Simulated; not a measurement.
# Os2Cl2O6N6, r2SCAN: a self-consistent calculation at fixed positions

Program: an electronic-structure code (development build), plane waves with its own PAW datasets. The cell is a known structure type with other elements put in, then strained and with its atoms displaced. It was generated, and needn't be a real material.

## Input

Lengths are in Å, energies in eV and positions fractional. Keys for the starting density, mixing and convergence are left out.

```yaml
crystal:
  lattice:
    - [7.150944, -0.005333, 0.086961]
    - [-3.580091, 6.296841, -0.14425]
    - [0.073258, -0.098024, 6.327196]
  atoms:
    - { symbol: Os, position: [0.661415, 0.329973, 0.289181] }
    - { symbol: Os, position: [0.334748, 0.666623, 0.78833] }
    - { symbol: Cl, position: [0.66527, 0.334102, 0.661921] }
    - { symbol: Cl, position: [0.331733, 0.665456, 0.166537] }
    - { symbol: O, position: [0.867918, 0.730042, 0.061997] }
    - { symbol: O, position: [0.134639, 0.862897, 0.555199] }
    - { symbol: O, position: [0.274882, 0.139253, 0.057967] }
    - { symbol: O, position: [0.13613, 0.272318, 0.558225] }
    - { symbol: O, position: [0.860578, 0.133319, 0.060133] }
    - { symbol: O, position: [0.728912, 0.865696, 0.556406] }
    - { symbol: "N", position: [0.795192, 0.58695, 0.18292] }
    - { symbol: "N", position: [0.208907, 0.793589, 0.68108] }
    - { symbol: "N", position: [0.414122, 0.203895, 0.182377] }
    - { symbol: "N", position: [0.207664, 0.410566, 0.686239] }
    - { symbol: "N", position: [0.795476, 0.206095, 0.184761] }
    - { symbol: "N", position: [0.587246, 0.792635, 0.685767] }
kpoints:
  mp_grid: { grid: [3, 3, 3], shift: [0.5, 0.5, 0.5] }
magnetization:
  spin_polarized: false
scf:
  occupations: { method: gaussian, width: 0.0577 }
  lower_state_search: "off"
hamiltonian:
  pseudopotentials: { kind: paw }
  xc: r2scan
basis:
  ecutwfc: 500
```

## Result

- Free energy: -30667.5548 eV per cell, -1916.7222 eV per atom (its zero depends on the PAW datasets)
- Energy extrapolated to zero smearing: -30667.5548 eV per cell
- Valence electrons: 112
- k-points at the start of the run: 14
- Spin: not polarised

Electrons near each atom are the smooth valence density's integral over a sphere (radii in Å: Os 1.40, Cl 1.28, O 0.95, N 1.02). The spheres may overlap, only waves up to 11 Å⁻¹ are summed, and the values aren't ionic charges.

| Atom | Electrons |
|---|---|
| Os 1 | 16.45 |
| Os 2 | 16.45 |
| Cl 3 | 6.25 |
| Cl 4 | 6.23 |
| O 5 | 5.94 |
| O 6 | 5.90 |
| O 7 | 6.03 |
| O 8 | 6.02 |
| O 9 | 6.09 |
| O 10 | 5.95 |
| N 11 | 5.72 |
| N 12 | 5.71 |
| N 13 | 6.02 |
| N 14 | 5.95 |
| N 15 | 6.08 |
| N 16 | 5.87 |

Long-wave Fourier components of the smooth valence density, as its integral over the cell times exp(-iG·r), in electrons:

| h k l | d, Å | Re | Im |
|---|---|---|---|
| 0 0 1 | 6.324 | -0.29 | -0.38 |
| 0 1 0 | 6.292 | -9.07 | -0.17 |
| 1 -1 0 | 6.219 | -9.15 | -0.11 |
| 1 0 0 | 6.214 | -9.90 | -0.22 |
| 0 1 -1 | 4.532 | 24.7 | 0.38 |
| 1 -1 1 | 4.516 | -25.0 | 0.37 |
| 1 0 1 | 4.443 | 24.5 | -0.14 |
| 1 0 -1 | 4.421 | -24.5 | 0.02 |
| 0 1 1 | 4.392 | -24.4 | -0.46 |
| 1 -1 -1 | 4.356 | 24.7 | -0.17 |
| 1 -2 0 | 3.619 | 20.2 | 0.09 |
| 1 1 0 | 3.616 | 20.2 | 1.10 |
| 2 -1 0 | 3.575 | 20.0 | 0.23 |
| 1 -2 1 | 3.196 | -0.18 | 0.02 |

This state isn't known to be the ground state.
